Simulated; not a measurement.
# Re4O12, r2SCAN: a self-consistent calculation at fixed positions

Program: an electronic-structure code (development build), plane waves with its own PAW datasets. The cell is a slab in vacuum. It was generated, and needn't be a real material.

## Input

Lengths are in Å, energies in eV and positions fractional. Keys for the starting density, mixing and convergence are left out.

```yaml
crystal:
  lattice:
    - [3.828609, 0.0, 0.0]
    - [-0.099877, -3.916651, 0.0]
    - [0.0, 0.0, 30.64518308]
  atoms:
    - { symbol: Re, position: [0.980838, 0.984632, 0.33955076] }
    - { symbol: Re, position: [0.965488, 0.982478, 0.46606152] }
    - { symbol: Re, position: [0.913778, 0.953244, 0.5940337] }
    - { symbol: Re, position: [0.900175, 0.932873, 0.72030178] }
    - { symbol: O, position: [0.496819, 0.990583, 0.33957073] }
    - { symbol: O, position: [0.455212, 0.970211, 0.46856123] }
    - { symbol: O, position: [0.43462, 0.946811, 0.59270436] }
    - { symbol: O, position: [0.401184, 0.945644, 0.72263178] }
    - { symbol: O, position: [0.988509, 0.985933, 0.27736822] }
    - { symbol: O, position: [0.969271, 0.981589, 0.40281228] }
    - { symbol: O, position: [0.947841, 0.949514, 0.53089506] }
    - { symbol: O, position: [0.928249, 0.933205, 0.6573198] }
    - { symbol: O, position: [0.967428, 0.496929, 0.3410744] }
    - { symbol: O, position: [0.948001, 0.467246, 0.4684637] }
    - { symbol: O, position: [0.93383, 0.44836, 0.59301001] }
    - { symbol: O, position: [0.905242, 0.437906, 0.7189041] }
kpoints:
  mp_grid: { grid: [5, 5, 1], shift: [0.5, 0.5, 0.0] }
magnetization:
  spin_polarized: false
scf:
  occupations: { method: cold, width: 0.0239 }
  lower_state_search: "off"
hamiltonian:
  pseudopotentials: { kind: paw }
  xc: r2scan
efield:
  axis: 3
  dipole_correction: true
basis:
  ecutwfc: 500
```

## Result

- Free energy: -50337.7209 eV per cell, -3146.1076 eV per atom (its zero depends on the PAW datasets)
- Energy extrapolated to zero smearing: -50337.7204 eV per cell
- Valence electrons: 132
- k-points at the start of the run: 13
- Spin: not polarised

Electrons near each atom are the smooth valence density's integral over a sphere (radii in Å: Re 1.40, O 0.95). The spheres may overlap, only waves up to 11 Å⁻¹ are summed, and the values aren't ionic charges.

| Atom | Electrons |
|---|---|
| Re 1 | 14.34 |
| Re 2 | 14.21 |
| Re 3 | 14.30 |
| Re 4 | 14.11 |
| O 5 | 5.77 |
| O 6 | 5.76 |
| O 7 | 5.77 |
| O 8 | 5.75 |
| O 9 | 5.44 |
| O 10 | 5.74 |
| O 11 | 5.70 |
| O 12 | 5.71 |
| O 13 | 5.71 |
| O 14 | 5.70 |
| O 15 | 5.70 |
| O 16 | 5.69 |

Long-wave Fourier components of the smooth valence density, as its integral over the cell times exp(-iG·r), in electrons:

| h k l | d, Å | Re | Im |
|---|---|---|---|
| 0 0 1 | 30.645 | -83.0 | 9.89 |
| 0 0 2 | 15.323 | -1.96 | 0.28 |
| 0 0 3 | 10.215 | 28.3 | -10.9 |
| 0 0 4 | 7.661 | 2.22 | -1.48 |
| 0 0 5 | 6.129 | -18.5 | 16.2 |
| 0 0 6 | 5.107 | -2.00 | 2.48 |
| 0 0 7 | 4.378 | 16.1 | -43.5 |
| 0 1 0 | 3.917 | 57.5 | 13.5 |
| 0 1 1 | 3.885 | -41.6 | -7.08 |
| 0 1 -1 | 3.885 | -30.9 | -8.63 |
| 0 0 8 | 3.831 | -1.99 | 58.7 |
| 1 0 0 | 3.827 | 54.4 | 20.2 |
| 1 0 1 | 3.798 | -41.9 | -12.9 |
| 1 0 -1 | 3.798 | -27.4 | -11.6 |

This state isn't known to be the ground state.
